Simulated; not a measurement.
# Nb2C2Se2, r2SCAN with spin-orbit coupling: a self-consistent calculation at fixed positions

Program: an electronic-structure code (development build), plane waves with its own PAW datasets. The cell is a known structure type with other elements put in, at an estimated volume. It was generated, and needn't be a real material.

## Input

Lengths are in Å, energies in eV and positions fractional. Keys for the starting density, mixing and convergence are left out.

```yaml
crystal:
  lattice:
    - [0.0, 0.0, 4.56126]
    - [3.31886, 0.0, 0.0]
    - [1.65943, 5.734155, -2.28063]
  atoms:
    - { symbol: Nb, position: [0.6232, 0.8768, 0.2464], spin: 1, spin_axis: [0.25968, 0.89733, -0.35689] }
    - { symbol: Nb, position: [0.3768, 0.1232, 0.7536], spin: 1, spin_axis: [0.25968, 0.89733, -0.35689] }
    - { symbol: C, position: [0.235, 0.5, 0.0] }
    - { symbol: C, position: [0.765, 0.5, 0.0] }
    - { symbol: Se, position: [0.212, 0.788, 0.424] }
    - { symbol: Se, position: [0.788, 0.212, 0.576] }
kpoints:
  mp_grid: { grid: [4, 6, 3], shift: [0.0, 0.0, 0.0] }
magnetization:
  noncollinear: true
  spin_orbit: true
scf:
  occupations: { method: fermi_dirac }
hamiltonian:
  pseudopotentials: { kind: paw_fr }
  xc: r2scan
basis:
  ecutwfc: 500
```

## Result

- Free energy: -20567.0673 eV per cell, -3427.8446 eV per atom (its zero depends on the PAW datasets)
- Energy extrapolated to zero smearing: -20567.0447 eV per cell
- Valence electrons: 66
- k-points at the start of the run: 38
- Spin: spinor wavefunctions, with every site's spin moment under 0.01 μB

Electrons near each atom are the smooth valence density's integral over a sphere (radii in Å: Nb 1.40, C 1.06, Se 1.40). The spheres may overlap, only waves up to 11 Å⁻¹ are summed, and the values aren't ionic charges.

| Atom | Electrons |
|---|---|
| Nb 1 | 11.55 |
| Nb 2 | 11.55 |
| C 3 | 3.37 |
| C 4 | 3.37 |
| Se 5 | 15.53 |
| Se 6 | 15.53 |

Long-wave Fourier components of the smooth valence density, as its integral over the cell times exp(-iG·r), in electrons:

| h k l | d, Å | Re | Im |
|---|---|---|---|
| 0 0 1 | 5.734 | -17.7 | 0.00 |
| 1 0 0 | 4.238 | -6.29 | 0.00 |
| 1 0 -1 | 4.238 | -6.29 | 0.00 |
| 0 1 0 | 3.188 | 10.8 | 0.00 |
| 0 1 1 | 3.188 | 10.8 | 0.00 |
| 1 0 1 | 2.930 | -4.67 | 0.00 |
| 1 0 -2 | 2.930 | -4.67 | 0.00 |
| 0 0 2 | 2.867 | 3.80 | 0.00 |
| 1 1 0 | 2.684 | 8.05 | 0.00 |
| 1 -1 -1 | 2.684 | 8.05 | 0.00 |
| 0 1 2 | 2.506 | -23.4 | 0.00 |
| 0 1 -1 | 2.506 | -23.4 | 0.00 |
| 1 1 1 | 2.431 | -17.1 | 0.00 |
| 1 1 -1 | 2.431 | -17.1 | 0.00 |

This state isn't known to be the ground state.
